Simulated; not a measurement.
# NaO2Rh, PBE: a self-consistent calculation at fixed positions

Program: an electronic-structure code (development build), plane waves with its own PAW datasets. The cell is a slab in vacuum. It was generated, and needn't be a real material.

## Input

Lengths are in Å, energies in eV and positions fractional. Keys for the starting density, mixing and convergence are left out.

```yaml
crystal:
  lattice:
    - [5.515211, 0.0, 0.0]
    - [0.07937, 3.079163, 0.0]
    - [0.0, 0.0, 18.39418222]
  atoms:
    - { symbol: Na, position: [0.944495, 0.904676, 0.47753986] }
    - { symbol: O, position: [0.556167, 0.918887, 0.531283] }
    - { symbol: O, position: [0.201871, 0.321603, 0.52936122] }
    - { symbol: Rh, position: [0.449756, 0.333404, 0.468717] }
kpoints:
  mp_grid: { grid: [3, 6, 1], shift: [0.5, 0.0, 0.0] }
magnetization:
  spin_polarized: false
scf:
  occupations: { method: fermi_dirac }
hamiltonian:
  pseudopotentials: { kind: paw }
  xc: pbe
basis:
  ecutwfc: 420
efield:
  axis: 3
  dipole_correction: true
```

## Result

- Free energy: -9018.6399 eV per cell, -2254.6600 eV per atom (its zero depends on the PAW datasets)
- Energy extrapolated to zero smearing: -9018.5670 eV per cell
- Valence electrons: 38
- k-points at the start of the run: 10
- Spin: not polarised

Electrons near each atom are the smooth valence density's integral over a sphere (radii in Å: Na 1.40, O 0.95, Rh 1.40). The spheres may overlap, only waves up to 11 Å⁻¹ are summed, and the values aren't ionic charges.

| Atom | Electrons |
|---|---|
| Na 1 | 8.42 |
| O 2 | 5.55 |
| O 3 | 5.59 |
| Rh 4 | 16.82 |

Long-wave Fourier components of the smooth valence density, as its integral over the cell times exp(-iG·r), in electrons:

| h k l | d, Å | Re | Im |
|---|---|---|---|
| 0 0 1 | 18.394 | -36.9 | -2.17 |
| 0 0 2 | 9.197 | 33.8 | 4.04 |
| 0 0 3 | 6.131 | -29.2 | -5.43 |
| 1 0 0 | 5.513 | -9.95 | -5.30 |
| 1 0 1 | 5.281 | 9.58 | 6.08 |
| 1 0 -1 | 5.281 | 9.43 | 4.12 |
| 1 0 2 | 4.729 | -8.45 | -6.28 |
| 1 0 -2 | 4.729 | -8.07 | -2.77 |
| 0 0 4 | 4.598 | 23.7 | 6.33 |
| 1 0 3 | 4.100 | 6.80 | 5.89 |
| 1 0 -3 | 4.100 | 6.08 | 1.49 |
| 0 0 5 | 3.679 | -17.9 | -6.81 |
| 1 0 4 | 3.531 | -4.91 | -4.98 |
| 1 0 -4 | 3.531 | -3.76 | -0.44 |

This state isn't known to be the ground state.
